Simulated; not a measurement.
# Al2Ba2Rb6, a composed functional: a self-consistent calculation at fixed positions

Program: an electronic-structure code (development build), plane waves with its own PAW datasets. The cell is a known structure type with other elements put in, at an estimated volume. It was generated, and needn't be a real material.

## Input

Lengths are in Å, energies in eV and positions fractional. Keys for the starting density, mixing and convergence are left out.

```yaml
crystal:
  lattice:
    - [3.966883, 6.870841, 0.0]
    - [-3.966883, 6.870841, 0.0]
    - [0.0, 0.0, 6.645025]
  atoms:
    - { symbol: Al, position: [0.0, 0.0, 0.0] }
    - { symbol: Al, position: [0.0, 0.0, 0.5] }
    - { symbol: Ba, position: [0.3333, 0.3334, 0.75] }
    - { symbol: Ba, position: [0.6666, 0.6667, 0.25] }
    - { symbol: Rb, position: [0.1684, 0.1684, 0.25] }
    - { symbol: Rb, position: [0.8316, 0.3368, 0.75] }
    - { symbol: Rb, position: [0.6632, 0.1684, 0.25] }
    - { symbol: Rb, position: [0.8316, 0.8316, 0.75] }
    - { symbol: Rb, position: [0.1684, 0.6632, 0.25] }
    - { symbol: Rb, position: [0.3368, 0.8316, 0.75] }
kpoints:
  mp_grid: { grid: [3, 3, 3], shift: [0.0, 0.0, 0.0] }
magnetization:
  spin_polarized: false
scf:
  occupations: { method: gaussian, width: 0.2864 }
  lower_state_search: "off"
hamiltonian:
  pseudopotentials: { kind: paw }
  xc: { exchange: r2scan, correlation: pbesol }
basis:
  ecutwfc: 500
```

## Result

- Free energy: -32728.4439 eV per cell, -3272.8444 eV per atom (its zero depends on the PAW datasets)
- Energy extrapolated to zero smearing: -32728.2622 eV per cell
- Valence electrons: 80
- k-points at the start of the run: 8
- Spin: not polarised

Electrons near each atom are the smooth valence density's integral over a sphere (radii in Å: Al 1.40, Ba 1.40, Rb 1.40). The spheres may overlap, only waves up to 11 Å⁻¹ are summed, and the values aren't ionic charges.

| Atom | Electrons |
|---|---|
| Al 1 | 2.15 |
| Al 2 | 2.15 |
| Ba 3 | 7.38 |
| Ba 4 | 7.38 |
| Rb 5 | 7.61 |
| Rb 6 | 7.61 |
| Rb 7 | 7.61 |
| Rb 8 | 7.61 |
| Rb 9 | 7.61 |
| Rb 10 | 7.61 |

Long-wave Fourier components of the smooth valence density, as its integral over the cell times exp(-iG·r), in electrons:

| h k l | d, Å | Re | Im |
|---|---|---|---|
| 0 1 0 | 6.871 | 3.86 | 0.00 |
| 1 0 0 | 6.871 | 3.86 | 0.00 |
| 1 1 0 | 6.871 | 3.86 | 0.00 |
| 0 1 1 | 4.777 | -0.63 | 0.00 |
| 0 1 -1 | 4.777 | 0.63 | 0.00 |
| 1 0 1 | 4.777 | -0.63 | 0.00 |
| 1 0 -1 | 4.777 | 0.63 | 0.00 |
| 1 1 1 | 4.777 | 0.63 | 0.00 |
| 1 1 -1 | 4.777 | -0.63 | 0.00 |
| 1 -1 0 | 3.967 | 1.52 | 0.01 |
| 1 2 0 | 3.967 | 1.52 | 0.00 |
| 2 1 0 | 3.967 | 1.52 | 0.00 |
| 0 2 0 | 3.435 | -16.6 | 0.00 |
| 2 0 0 | 3.435 | -16.6 | 0.00 |

This state isn't known to be the ground state.
